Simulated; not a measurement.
# TaS2, PBE: a self-consistent calculation at fixed positions

Program: an electronic-structure code (development build), plane waves with its own PAW datasets. The cell matches entry 1537360 of the Crystallography Open Database, at 0.967 times its volume per atom.

## Input

Lengths are in Å, energies in eV and positions fractional. Keys for the starting density, mixing and convergence are left out.

```yaml
crystal:
  lattice:
    - [3.31250716, 0.0, 0.0]
    - [-1.65625358, 2.8687202, 0.0]
    - [0.0, 0.0, 5.79441552]
  atoms:
    - { symbol: Ta, position: [0.0, 0.0, 0.0] }
    - { symbol: S, position: [0.3333, 0.6667, 0.25] }
    - { symbol: S, position: [0.6667, 0.3333, 0.75] }
kpoints:
  mp_grid: { grid: [6, 6, 3], shift: [0.0, 0.0, 0.0] }
magnetization:
  spin_polarized: false
scf:
  occupations: { method: gaussian, width: 0.0367 }
  lower_state_search: "off"
hamiltonian:
  pseudopotentials: { kind: paw }
  xc: pbe
basis:
  ecutwfc: 420
```

## Result

- Free energy: -11739.1994 eV per cell, -3913.0665 eV per atom (its zero depends on the PAW datasets)
- Energy extrapolated to zero smearing: -11739.1979 eV per cell
- Valence electrons: 25
- k-points at the start of the run: 34
- Spin: not polarised

Electrons near each atom are the smooth valence density's integral over a sphere (radii in Å: Ta 1.40, S 1.32). The spheres may overlap, only waves up to 11 Å⁻¹ are summed, and the values aren't ionic charges.

| Atom | Electrons |
|---|---|
| Ta 1 | 11.56 |
| S 2 | 5.60 |
| S 3 | 5.60 |

Long-wave Fourier components of the smooth valence density, as its integral over the cell times exp(-iG·r), in electrons:

| h k l | d, Å | Re | Im |
|---|---|---|---|
| 0 0 1 | 5.794 | 10.5 | 0.00 |
| 0 0 2 | 2.897 | 1.30 | 0.00 |
| 1 0 0 | 2.869 | 3.78 | 0.00 |
| 0 1 0 | 2.869 | 3.78 | 0.00 |
| 1 -1 0 | 2.869 | 3.78 | 0.00 |
| 1 0 1 | 2.571 | 1.96 | 0.00 |
| 1 0 -1 | 2.571 | 8.66 | 0.00 |
| 0 1 1 | 2.571 | 8.66 | 0.00 |
| 0 1 -1 | 2.571 | 1.96 | 0.00 |
| 1 -1 1 | 2.571 | 8.65 | 0.00 |
| 1 -1 -1 | 2.571 | 1.96 | 0.00 |
| 1 0 2 | 2.038 | 4.37 | 0.00 |
| 1 0 -2 | 2.038 | 4.59 | 0.00 |
| 0 1 2 | 2.038 | 4.59 | 0.00 |

This state isn't known to be the ground state.
